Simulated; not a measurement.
# Br2Ni4, a composed functional +U: a self-consistent calculation at fixed positions

Program: an electronic-structure code (development build), plane waves with its own PAW datasets. The cell is a known structure type with other elements put in, at an estimated volume. It was generated, and needn't be a real material.

## Input

Lengths are in Å, energies in eV and positions fractional. Keys for the starting density, mixing and convergence are left out.

```yaml
crystal:
  lattice:
    - [0.0, 3.688295, 3.688295]
    - [3.688295, 0.0, 3.688295]
    - [3.688295, 3.688295, 0.0]
  atoms:
    - { symbol: Br, position: [0.0, 0.0, 0.0] }
    - { symbol: Br, position: [0.25, 0.25, 0.25] }
    - { symbol: Ni, position: [0.625, 0.625, 0.625] }
    - { symbol: Ni, position: [0.125, 0.625, 0.625] }
    - { symbol: Ni, position: [0.625, 0.625, 0.125] }
    - { symbol: Ni, position: [0.625, 0.125, 0.625] }
kpoints:
  mp_grid: { grid: [4, 4, 4], shift: [0.0, 0.0, 0.0] }
magnetization:
  spin_polarized: false
scf:
  occupations: { method: fermi_dirac }
  lower_state_search: "off"
hamiltonian:
  pseudopotentials: { kind: paw }
  xc: { exchange: { slater: 0.71, rpw86: 0.29 }, correlation: pbesol }
  hubbard:
    projectors: all-electron-ortho-atomic
    sites: [{ species: Ni, l: d, u_eff: 4.55 }]
basis:
  ecutwfc: 420
```

## Result

- Free energy: -28539.1253 eV per cell, -4756.5209 eV per atom (its zero depends on the PAW datasets)
- Energy extrapolated to zero smearing: -28538.9859 eV per cell
- Valence electrons: 86
- k-points at the start of the run: 8
- Spin: not polarised

Electrons near each atom are the smooth valence density's integral over a sphere (radii in Å: Br 1.40, Ni 1.38). The spheres may overlap, only waves up to 11 Å⁻¹ are summed, and the values aren't ionic charges.

| Atom | Electrons |
|---|---|
| Br 1 | 5.90 |
| Br 2 | 5.90 |
| Ni 3 | 17.30 |
| Ni 4 | 17.30 |
| Ni 5 | 17.30 |
| Ni 6 | 17.30 |

Eigenvalues of the Hubbard occupation matrices (for one spin):

- Ni 3 3d: 0.83 0.83 0.92 0.97 0.97
- Ni 4 3d: 0.83 0.83 0.92 0.97 0.97
- Ni 5 3d: 0.83 0.83 0.92 0.97 0.97
- Ni 6 3d: 0.83 0.83 0.92 0.97 0.97

Long-wave Fourier components of the smooth valence density, as its integral over the cell times exp(-iG·r), in electrons:

| h k l | d, Å | Re | Im |
|---|---|---|---|
| 0 1 0 | 4.259 | -17.5 | 17.5 |
| 1 0 0 | 4.259 | -17.5 | 17.5 |
| 0 0 1 | 4.259 | -17.5 | 17.5 |
| 1 1 1 | 4.259 | -17.5 | -17.5 |
| 1 -1 0 | 2.608 | 4.14 | 0.00 |
| 0 1 -1 | 2.608 | 4.14 | 0.00 |
| 1 0 -1 | 2.608 | 4.14 | 0.00 |
| 1 2 1 | 2.608 | 4.14 | 0.00 |
| 2 1 1 | 2.608 | 4.14 | 0.00 |
| 1 1 2 | 2.608 | 4.14 | 0.00 |
| 1 2 0 | 2.224 | 17.4 | 17.4 |
| 1 -1 1 | 2.224 | 17.4 | -17.4 |
| 1 -1 -1 | 2.224 | 17.4 | 17.4 |
| 2 1 0 | 2.224 | 17.4 | 17.4 |

This state isn't known to be the ground state.
